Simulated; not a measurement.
# O8La4AuLi, PBE: a self-consistent calculation at fixed positions

Program: an electronic-structure code (development build), plane waves with its own PAW datasets. The cell is strained, with displaced atoms. It was generated, and needn't be a real material.

## Input

Lengths are in Å, energies in eV and positions fractional. Keys for the starting density, mixing and convergence are left out.

```yaml
crystal:
  lattice:
    - [-5.879628, 0.142843, -0.088568]
    - [0.142692, -6.04539, -0.092732]
    - [0.024361, 3.123008, 6.250113]
  atoms:
    - { symbol: O, position: [0.752955, 0.727816, 0.998605] }
    - { symbol: O, position: [0.208577, 0.229098, 0.983072] }
    - { symbol: O, position: [0.772464, 0.263169, 0.026952] }
    - { symbol: O, position: [0.253631, 0.750094, 0.015745] }
    - { symbol: La, position: [0.997283, 0.162067, 0.291433] }
    - { symbol: La, position: [0.966053, 0.825914, 0.689149] }
    - { symbol: La, position: [0.4671, 0.360623, 0.700526] }
    - { symbol: La, position: [0.492667, 0.650191, 0.321506] }
    - { symbol: Au, position: [0.479708, 0.976043, 0.992435] }
    - { symbol: O, position: [0.795824, 0.97567, 0.487703] }
    - { symbol: O, position: [0.193114, 0.49103, 0.496697] }
    - { symbol: O, position: [0.262753, 0.991764, 0.529958] }
    - { symbol: O, position: [0.758961, 0.521492, 0.48853] }
    - { symbol: Li, position: [0.985127, 0.496731, 0.005823] }
kpoints:
  mp_grid: { grid: [3, 4, 3], shift: [0.5, 0.5, 0.0] }
magnetization:
  spin_polarized: false
scf:
  occupations: { method: fermi_dirac }
  lower_state_search: "off"
hamiltonian:
  pseudopotentials: { kind: paw }
  xc: pbe
basis:
  ecutwfc: 420
```

## Result

- Free energy: -42908.9738 eV per cell, -3064.9267 eV per atom (its zero depends on the PAW datasets)
- Energy extrapolated to zero smearing: -42908.9637 eV per cell
- Valence electrons: 114
- k-points at the start of the run: 18
- Spin: not polarised

Electrons near each atom are the smooth valence density's integral over a sphere (radii in Å: O 0.95, La 1.40, Au 1.40, Li 1.40). The spheres may overlap, only waves up to 11 Å⁻¹ are summed, and the values aren't ionic charges.

| Atom | Electrons |
|---|---|
| O 1 | 5.53 |
| O 2 | 5.52 |
| O 3 | 5.53 |
| O 4 | 5.64 |
| La 5 | 8.34 |
| La 6 | 8.52 |
| La 7 | 8.18 |
| La 8 | 8.23 |
| Au 9 | 17.88 |
| O 10 | 5.66 |
| O 11 | 5.75 |
| O 12 | 5.66 |
| O 13 | 5.77 |
| Li 14 | 3.26 |

Long-wave Fourier components of the smooth valence density, as the integral over the cell of the density times exp(-iG·r), in electrons:

| h k l | d, Å | Re | Im |
|---|---|---|---|
| 0 0 1 | 6.199 | 7.57 | 0.04 |
| 1 0 0 | 5.872 | -7.98 | -1.67 |
| 0 1 -1 | 5.499 | 15.6 | -1.93 |
| 0 1 0 | 5.360 | 11.2 | 4.59 |
| 1 0 -1 | 4.332 | -15.4 | -0.17 |
| 1 0 1 | 4.197 | -10.2 | -3.17 |
| 1 -1 1 | 4.076 | -3.23 | 3.59 |
| 1 -1 0 | 4.076 | -0.87 | 1.60 |
| 1 1 -1 | 3.955 | 1.38 | -3.29 |
| 1 1 0 | 3.851 | -6.65 | -6.99 |
| 0 1 -2 | 3.463 | 10.6 | 5.66 |
| 0 1 1 | 3.360 | 9.86 | 0.47 |
| 0 0 2 | 3.100 | 36.9 | -0.50 |
| 0 2 -1 | 3.019 | -6.54 | -0.43 |

This state isn't known to be the ground state.
